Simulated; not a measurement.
# P3Ag3Ca3, r2SCAN: a self-consistent calculation at fixed positions

Program: an electronic-structure code (development build), plane waves with its own PAW datasets. The cell is a known structure type with other elements put in, at an estimated volume, with no exact symmetry. It was generated, and needn't be a real material.

## Input

Lengths are in Å, energies in eV and positions fractional. Keys for the starting density, mixing and convergence are left out.

```yaml
crystal:
  lattice:
    - [6.95651589, 0.0608871, -0.07507373]
    - [-3.42552806, 6.01308807, 0.04517552]
    - [-0.04447947, 0.0052253, 4.1775365]
  atoms:
    - { symbol: P, position: [0.334568, 0.667154, 0.023548] }
    - { symbol: P, position: [0.662658, 0.334809, 0.000375] }
    - { symbol: Ag, position: [0.262341, 0.971489, 0.995166] }
    - { symbol: Ag, position: [0.786813, 0.812665, 0.967309] }
    - { symbol: Ag, position: [0.036481, 0.256291, 0.071444] }
    - { symbol: Ca, position: [0.607924, 0.991067, 0.593738] }
    - { symbol: Ca, position: [0.41154, 0.43045, 0.468196] }
    - { symbol: Ca, position: [0.957834, 0.577292, 0.47293] }
    - { symbol: P, position: [0.011722, 0.01418, 0.54726] }
kpoints:
  mp_grid: { grid: [3, 3, 4], shift: [0.5, 0.5, 0.5] }
magnetization:
  spin_polarized: false
scf:
  occupations: { method: fermi_dirac }
  lower_state_search: "off"
hamiltonian:
  pseudopotentials: { kind: paw }
  xc: r2scan
basis:
  ecutwfc: 500
```

## Result

- Free energy: -30560.6181 eV per cell, -3395.6242 eV per atom (its zero depends on the PAW datasets)
- Energy extrapolated to zero smearing: -30560.6180 eV per cell
- Valence electrons: 102
- k-points at the start of the run: 18
- Spin: not polarised

Electrons near each atom are the smooth valence density's integral over a sphere (radii in Å: P 1.39, Ag 1.40, Ca 1.40). The spheres may overlap, only waves up to 11 Å⁻¹ are summed, and the values aren't ionic charges.

| Atom | Electrons |
|---|---|
| P 1 | 4.69 |
| P 2 | 4.54 |
| Ag 3 | 18.21 |
| Ag 4 | 18.29 |
| Ag 5 | 18.22 |
| Ca 6 | 8.61 |
| Ca 7 | 8.55 |
| Ca 8 | 8.51 |
| P 9 | 4.76 |

Long-wave Fourier components of the smooth valence density, as the integral over the cell of the density times exp(-iG·r), in electrons:

| h k l | d, Å | Re | Im |
|---|---|---|---|
| 1 0 0 | 6.074 | 13.4 | -1.58 |
| 0 1 0 | 6.043 | 15.9 | 2.21 |
| 1 -1 0 | 5.983 | 11.7 | 3.88 |
| 0 0 1 | 4.177 | 27.2 | -1.26 |
| 1 1 0 | 3.513 | -14.0 | -9.18 |
| 2 -1 0 | 3.477 | -6.41 | 15.6 |
| 1 0 -1 | 3.470 | 19.3 | 2.20 |
| 1 -2 0 | 3.460 | -13.3 | -9.53 |
| 1 -1 -1 | 3.457 | 6.60 | 1.56 |
| 0 1 1 | 3.440 | 10.8 | 10.3 |
| 0 1 -1 | 3.431 | 27.9 | -6.05 |
| 1 0 1 | 3.414 | 6.18 | -11.9 |
| 1 -1 1 | 3.393 | 13.1 | 0.33 |
| 2 0 0 | 3.037 | -4.00 | 4.18 |

This state isn't known to be the ground state.
